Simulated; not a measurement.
# RbF8Al2AuP6N10, a composed functional: a self-consistent calculation at fixed positions

Program: an electronic-structure code (development build), plane waves with its own PAW datasets. The cell is a stack of two films. It was generated, and needn't be a real material.

## Input

Lengths are in Å, energies in eV and positions fractional. Keys for the starting density, mixing and convergence are left out.

```yaml
crystal:
  lattice:
    - [4.526011, 0.002795, 0.007143]
    - [1.476276, 4.62059, 0.037463]
    - [0.027745, 0.132458, 17.480706]
  atoms:
    - { symbol: Rb, position: [0.014022, 0.38534, 0.209498] }
    - { symbol: F, position: [0.338477, 0.782969, 0.145137] }
    - { symbol: F, position: [0.676447, 0.983983, 0.271994] }
    - { symbol: F, position: [0.280979, 0.934704, 0.017973] }
    - { symbol: F, position: [0.784353, 0.819829, 0.390008] }
    - { symbol: F, position: [0.568012, 0.146315, 0.098867] }
    - { symbol: F, position: [0.45817, 0.608589, 0.320943] }
    - { symbol: Al, position: [0.491792, 0.888462, 0.084658] }
    - { symbol: Al, position: [0.547124, 0.868979, 0.333063] }
    - { symbol: F, position: [0.237525, 0.110543, 0.350933] }
    - { symbol: F, position: [0.796278, 0.63944, 0.065406] }
    - { symbol: Au, position: [0.970633, 0.099338, 0.436275] }
    - { symbol: P, position: [0.099991, 0.359891, 0.921679] }
    - { symbol: P, position: [0.82538, 0.151066, 0.679706] }
    - { symbol: P, position: [0.775176, 0.655737, 0.770888] }
    - { symbol: P, position: [0.137544, 0.829705, 0.531701] }
    - { symbol: P, position: [0.155675, 0.858892, 0.824782] }
    - { symbol: P, position: [0.319064, 0.189065, 0.587322] }
    - { symbol: "N", position: [0.455557, 0.767517, 0.791228] }
    - { symbol: "N", position: [0.223409, 0.51271, 0.550383] }
    - { symbol: "N", position: [0.842524, 0.440815, 0.705802] }
    - { symbol: "N", position: [0.412512, 0.363015, 0.94967] }
    - { symbol: "N", position: [0.033404, 0.094933, 0.891495] }
    - { symbol: "N", position: [0.575471, 0.081497, 0.646533] }
    - { symbol: "N", position: [0.019502, 0.613243, 0.849755] }
    - { symbol: "N", position: [0.058538, 0.065125, 0.60865] }
    - { symbol: "N", position: [0.915216, 0.922151, 0.759099] }
    - { symbol: "N", position: [0.391395, 0.945719, 0.512323] }
kpoints:
  mp_grid: { grid: [4, 4, 1], shift: [0.5, 0.0, 0.0] }
magnetization:
  spin_polarized: false
scf:
  occupations: { method: fermi_dirac, width: 0.1216 }
  lower_state_search: "off"
hamiltonian:
  pseudopotentials: { kind: paw }
  xc: { exchange: r2scan, correlation: pbesol }
basis:
  ecutwfc: 500
```

## Result

- Free energy: -32463.4065 eV per cell, -1159.4074 eV per atom (its zero depends on the PAW datasets)
- Energy extrapolated to zero smearing: -32463.2517 eV per cell
- Valence electrons: 170
- k-points at the start of the run: 8
- Spin: not polarised

Electrons near each atom are the smooth valence density's integral over a sphere (radii in Å: Rb 1.40, F 0.96, Al 1.40, Au 1.40, P 1.39, N 1.02). The spheres may overlap, only waves up to 11 Å⁻¹ are summed, and the values aren't ionic charges.

| Atom | Electrons |
|---|---|
| Rb 1 | 7.46 |
| F 2 | 6.94 |
| F 3 | 6.96 |
| F 4 | 6.91 |
| F 5 | 7.01 |
| F 6 | 6.94 |
| F 7 | 6.92 |
| Al 8 | 10.74 |
| Al 9 | 11.14 |
| F 10 | 6.98 |
| F 11 | 6.87 |
| Au 12 | 18.37 |
| P 13 | 7.28 |
| P 14 | 8.92 |
| P 15 | 8.74 |
| P 16 | 8.33 |
| P 17 | 9.25 |
| P 18 | 8.34 |
| N 19 | 5.91 |
| N 20 | 5.49 |
| N 21 | 5.65 |
| N 22 | 4.89 |
| N 23 | 5.47 |
| N 24 | 5.82 |
| N 25 | 5.61 |
| N 26 | 5.80 |
| N 27 | 5.77 |
| N 28 | 5.50 |

Long-wave Fourier components of the smooth valence density, as its integral over the cell times exp(-iG·r), in electrons:

| h k l | d, Å | Re | Im |
|---|---|---|---|
| 0 0 1 | 17.479 | -12.7 | -4.64 |
| 0 0 2 | 8.740 | 3.42 | 8.27 |
| 0 0 3 | 5.826 | 0.93 | -16.7 |
| 0 1 0 | 4.619 | 33.6 | 3.88 |
| 0 1 1 | 4.483 | -18.5 | 3.31 |
| 0 1 -1 | 4.449 | -19.8 | 15.6 |
| 0 0 4 | 4.370 | -10.3 | -8.49 |
| 1 0 0 | 4.311 | 12.5 | -5.38 |
| 1 0 -1 | 4.187 | -13.4 | -14.8 |
| 1 0 1 | 4.184 | -12.2 | 10.3 |
| 0 1 2 | 4.110 | 7.60 | -3.68 |
| 0 1 -2 | 4.059 | 14.8 | -14.6 |
| 1 0 -2 | 3.868 | 3.43 | -33.3 |
| 1 0 2 | 3.863 | 5.82 | -1.19 |

This state isn't known to be the ground state.
